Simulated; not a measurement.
# Sb4Cu2, r2SCAN: a self-consistent calculation at fixed positions

Program: an electronic-structure code (development build), plane waves with its own PAW datasets. The cell is a known structure type with other elements put in, at an estimated volume. It was generated, and needn't be a real material.

## Input

Lengths are in Å, energies in eV and positions fractional. Keys for the starting density, mixing and convergence are left out.

```yaml
crystal:
  lattice:
    - [4.034623, 0.0, 0.0]
    - [0.0, 4.034623, 0.0]
    - [0.0, 0.0, 8.140655]
  atoms:
    - { symbol: Sb, position: [0.0, 0.0, 0.0] }
    - { symbol: Sb, position: [0.5, 0.5, 0.0] }
    - { symbol: Sb, position: [0.5, 0.0, 0.625] }
    - { symbol: Sb, position: [0.0, 0.5, 0.375] }
    - { symbol: Cu, position: [0.5, 0.0, 0.26] }
    - { symbol: Cu, position: [0.0, 0.5, 0.74] }
kpoints:
  mp_grid: { grid: [5, 5, 3], shift: [0.0, 0.0, 0.0] }
magnetization:
  spin_polarized: false
scf:
  occupations: { method: fermi_dirac }
  lower_state_search: "off"
hamiltonian:
  pseudopotentials: { kind: paw }
  xc: r2scan
basis:
  ecutwfc: 500
```

## Result

- Free energy: -39256.1111 eV per cell, -6542.6852 eV per atom (its zero depends on the PAW datasets)
- Energy extrapolated to zero smearing: -39256.0550 eV per cell
- Valence electrons: 98
- k-points at the start of the run: 12
- Spin: not polarised

Electrons near each atom are the smooth valence density's integral over a sphere (radii in Å: Sb 1.40, Cu 1.40). The spheres may overlap, only waves up to 11 Å⁻¹ are summed, and the values aren't ionic charges.

| Atom | Electrons |
|---|---|
| Sb 1 | 13.16 |
| Sb 2 | 13.16 |
| Sb 3 | 12.90 |
| Sb 4 | 12.90 |
| Cu 5 | 18.31 |
| Cu 6 | 18.31 |

Long-wave Fourier components of the smooth valence density, as its integral over the cell times exp(-iG·r), in electrons:

| h k l | d, Å | Re | Im |
|---|---|---|---|
| 0 0 1 | 8.141 | 5.70 | 0.00 |
| 0 0 2 | 4.070 | -10.5 | 0.00 |
| 0 1 1 | 3.615 | 0.00 | -17.0 |
| 0 1 -1 | 3.615 | 0.00 | 17.0 |
| 1 0 1 | 3.615 | 0.00 | 17.0 |
| 1 0 -1 | 3.615 | 0.00 | -17.0 |
| 0 1 2 | 2.865 | 0.00 | -13.4 |
| 0 1 -2 | 2.865 | 0.00 | 13.4 |
| 1 0 2 | 2.865 | 0.00 | 13.4 |
| 1 0 -2 | 2.865 | 0.00 | -13.4 |
| 1 1 0 | 2.853 | -28.3 | 0.00 |
| 1 -1 0 | 2.853 | -28.3 | 0.00 |
| 0 0 3 | 2.714 | 32.9 | 0.00 |
| 1 1 1 | 2.692 | 29.2 | 0.00 |

This state isn't known to be the ground state.
